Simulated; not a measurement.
# Si2Cu2Lu2, a composed functional: a self-consistent calculation at fixed positions

Program: an electronic-structure code (development build), plane waves with its own PAW datasets. The cell is strained, with displaced atoms. It was generated, and needn't be a real material.

## Input

Lengths are in Å, energies in eV and positions fractional. Keys for the starting density, mixing and convergence are left out.

```yaml
crystal:
  lattice:
    - [2.108547, 3.649272, -0.051822]
    - [-2.1264, 3.65958, 0.006802]
    - [-0.099932, -0.044307, 7.16126]
  atoms:
    - { symbol: Si, position: [0.403584, 0.29716, 0.720785] }
    - { symbol: Si, position: [0.631581, 0.630615, 0.285911] }
    - { symbol: Cu, position: [0.383825, 0.274049, 0.287614] }
    - { symbol: Cu, position: [0.689222, 0.667048, 0.765519] }
    - { symbol: Lu, position: [0.992005, 0.955019, 0.981154] }
    - { symbol: Lu, position: [0.970269, 0.987746, 0.491441] }
kpoints:
  mp_grid: { grid: [5, 5, 3], shift: [0.0, 0.5, 0.5] }
magnetization:
  spin_polarized: false
scf:
  occupations: { method: cold, width: 0.091 }
  lower_state_search: "off"
hamiltonian:
  pseudopotentials: { kind: paw }
  xc: { exchange: slater, correlation: pbe }
basis:
  ecutwfc: 420
```

## Result

- Free energy: -43060.0008 eV per cell, -7176.6668 eV per atom (its zero depends on the PAW datasets)
- Energy extrapolated to zero smearing: -43060.0011 eV per cell
- Valence electrons: 96
- k-points at the start of the run: 38
- Spin: not polarised

Electrons near each atom are the smooth valence density's integral over a sphere (radii in Å: Si 1.40, Cu 1.40, Lu 1.40). The spheres may overlap, only waves up to 11 Å⁻¹ are summed, and the values aren't ionic charges.

| Atom | Electrons |
|---|---|
| Si 1 | 3.40 |
| Si 2 | 3.40 |
| Cu 3 | 18.82 |
| Cu 4 | 18.76 |
| Lu 5 | 22.82 |
| Lu 6 | 23.06 |

Long-wave Fourier components of the smooth valence density, as the integral over the cell of the density times exp(-iG·r), in electrons:

| h k l | d, Å | Re | Im |
|---|---|---|---|
| 0 0 1 | 7.159 | -3.95 | 1.92 |
| 0 1 0 | 3.672 | 25.4 | 4.47 |
| 1 0 0 | 3.655 | 17.5 | 8.97 |
| 1 1 0 | 3.654 | 17.3 | 12.0 |
| 0 0 2 | 3.579 | 4.85 | 16.8 |
| 1 0 -1 | 3.296 | 24.6 | -5.16 |
| 0 1 1 | 3.291 | -26.6 | 4.75 |
| 1 1 -1 | 3.271 | -20.4 | -2.40 |
| 0 1 -1 | 3.244 | 25.1 | 12.0 |
| 1 1 1 | 3.238 | 21.6 | -3.43 |
| 1 0 1 | 3.216 | -19.3 | 7.45 |
| 1 0 -2 | 2.597 | 44.3 | -0.49 |
| 0 1 2 | 2.586 | 41.1 | 8.78 |
| 1 1 -2 | 2.573 | 48.2 | 9.09 |

This state isn't known to be the ground state.
